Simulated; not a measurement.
# Ga, a composed functional: a self-consistent calculation at fixed positions

Program: an electronic-structure code (development build), plane waves with its own PAW datasets. The system is an isolated atom, molecule or cluster in a periodic box.

## Input

Lengths are in Å, energies in eV and positions fractional. Keys for the starting density, mixing and convergence are left out.

```yaml
crystal:
  lattice:
    - [9.891772, 0.0, 0.0]
    - [0.0, 10.080887, 0.0]
    - [0.0, 0.0, 9.920126]
  atoms:
    - { symbol: Ga, position: [0.5, 0.5, 0.5], spin: 1.0 }
kpoints:
  mp_grid: { grid: [1, 1, 1], shift: [0.0, 0.0, 0.0] }
magnetization:
  spin_polarized: true
scf:
  occupations: { method: fermi_dirac, width: 0.0477 }
hamiltonian:
  pseudopotentials: { kind: paw }
  xc: { exchange: slater, correlation: lyp }
basis:
  ecutwfc: 420
```

## Result

- Free energy: -3668.9515 eV per cell, -3668.9515 eV per atom (its zero depends on the PAW datasets)
- Energy extrapolated to zero smearing: -3668.9059 eV per cell
- Valence electrons: 13
- k-points at the start of the run: 1
- Spin: collinear
- Total spin moment of the cell: about 1.0 μB

Electrons near each atom are the smooth valence density's integral over a sphere (radii in Å: Ga 1.40). The spheres may overlap, only waves up to 11 Å⁻¹ are summed, and the values aren't ionic charges. The spin moments are the program's own, from other spheres that don't overlap.

| Atom | Electrons | Spin moment, μB |
|---|---|---|
| Ga 1 | 11.50 | 0.99 |

Long-wave Fourier components of the smooth valence density, as its integral over the cell times exp(-iG·r), in electrons:

| h k l | d, Å | Re | Im |
|---|---|---|---|
| 0 1 0 | 10.081 | -12.4 | 0.00 |
| 0 0 1 | 9.920 | -12.4 | 0.00 |
| 1 0 0 | 9.892 | -12.4 | 0.00 |
| 0 1 1 | 7.071 | 11.9 | 0.00 |
| 0 1 -1 | 7.071 | 11.9 | 0.00 |
| 1 1 0 | 7.061 | 11.9 | 0.00 |
| 1 -1 0 | 7.061 | 11.9 | 0.00 |
| 1 0 1 | 7.005 | 11.9 | 0.00 |
| 1 0 -1 | 7.005 | 11.9 | 0.00 |
| 1 1 1 | 5.752 | -11.4 | 0.00 |
| 1 1 -1 | 5.752 | -11.4 | 0.00 |
| 1 -1 1 | 5.752 | -11.4 | 0.00 |
| 1 -1 -1 | 5.752 | -11.4 | 0.00 |
| 0 2 0 | 5.040 | 11.1 | 0.00 |

This state isn't known to be the ground state.
